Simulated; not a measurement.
# Sr2F12Pb2, PBE: a self-consistent calculation at fixed positions

Program: an electronic-structure code (development build), plane waves with its own PAW datasets. The cell is a slab in vacuum. It was generated, and needn't be a real material.

## Input

Lengths are in Å, energies in eV and positions fractional. Keys for the starting density, mixing and convergence are left out.

```yaml
crystal:
  lattice:
    - [5.335345, 0.0, 0.0]
    - [0.239591, -8.948922, 0.0]
    - [0.0, 0.0, 22.44404271]
  atoms:
    - { symbol: Sr, position: [0.97248, 0.004854, 0.46855061] }
    - { symbol: Sr, position: [0.994139, 0.498087, 0.46051213] }
    - { symbol: F, position: [0.170223, 0.263773, 0.50250522] }
    - { symbol: F, position: [0.804133, 0.742815, 0.50806805] }
    - { symbol: F, position: [0.763783, 0.253012, 0.41281054] }
    - { symbol: F, position: [0.182326, 0.761135, 0.41817578] }
    - { symbol: F, position: [0.809768, 0.761308, 0.4187022] }
    - { symbol: F, position: [0.169857, 0.263502, 0.42134805] }
    - { symbol: F, position: [0.149171, 0.741721, 0.50860169] }
    - { symbol: F, position: [0.796978, 0.245082, 0.51140113] }
    - { symbol: F, position: [0.994325, 0.511911, 0.57851566] }
    - { symbol: F, position: [0.499963, 0.014096, 0.46491177] }
    - { symbol: F, position: [0.495087, 0.014667, 0.58718946] }
    - { symbol: F, position: [0.467125, 0.515517, 0.57271918] }
    - { symbol: Pb, position: [0.465851, 0.247221, 0.56797845] }
    - { symbol: Pb, position: [0.486597, 0.745055, 0.57905074] }
kpoints:
  mp_grid: { grid: [4, 2, 1], shift: [0.5, 0.0, 0.0] }
magnetization:
  spin_polarized: false
scf:
  occupations: { method: fermi_dirac }
hamiltonian:
  pseudopotentials: { kind: paw }
  xc: pbe
basis:
  ecutwfc: 420
efield:
  axis: 3
  dipole_correction: true
```

## Result

- Free energy: -40597.4335 eV per cell, -2537.3396 eV per atom (its zero depends on the PAW datasets)
- Energy extrapolated to zero smearing: -40597.1450 eV per cell
- Valence electrons: 132
- k-points at the start of the run: 4
- Spin: not polarised

Electrons near each atom are the smooth valence density's integral over a sphere (radii in Å: Sr 1.40, F 0.96, Pb 1.40). The spheres may overlap, only waves up to 11 Å⁻¹ are summed, and the values aren't ionic charges.

| Atom | Electrons |
|---|---|
| Sr 1 | 7.94 |
| Sr 2 | 7.96 |
| F 3 | 6.67 |
| F 4 | 6.62 |
| F 5 | 6.50 |
| F 6 | 6.49 |
| F 7 | 6.50 |
| F 8 | 6.53 |
| F 9 | 6.62 |
| F 10 | 6.68 |
| F 11 | 6.57 |
| F 12 | 6.60 |
| F 13 | 6.68 |
| F 14 | 6.70 |
| Pb 15 | 11.94 |
| Pb 16 | 11.87 |

Long-wave Fourier components of the smooth valence density, as the integral over the cell of the density times exp(-iG·r), in electrons:

| h k l | d, Å | Re | Im |
|---|---|---|---|
| 0 0 1 | 22.444 | -121 | 3.86 |
| 0 0 2 | 11.222 | 91.4 | -6.29 |
| 0 1 0 | 8.949 | -0.95 | -0.48 |
| 0 1 1 | 8.312 | -0.93 | -3.42 |
| 0 1 -1 | 8.312 | 1.92 | 5.01 |
| 0 0 3 | 7.481 | -51.7 | 6.49 |
| 0 1 2 | 6.997 | 2.95 | 6.28 |
| 0 1 -2 | 6.997 | -1.38 | -9.44 |
| 0 1 3 | 5.740 | -4.51 | -8.03 |
| 0 1 -3 | 5.740 | -0.78 | 12.9 |
| 0 0 4 | 5.611 | 12.5 | -4.52 |
| 1 0 0 | 5.333 | -0.31 | -0.58 |
| 1 0 1 | 5.189 | 1.16 | -17.5 |
| 1 0 -1 | 5.189 | -4.12 | 18.4 |

This state isn't known to be the ground state.
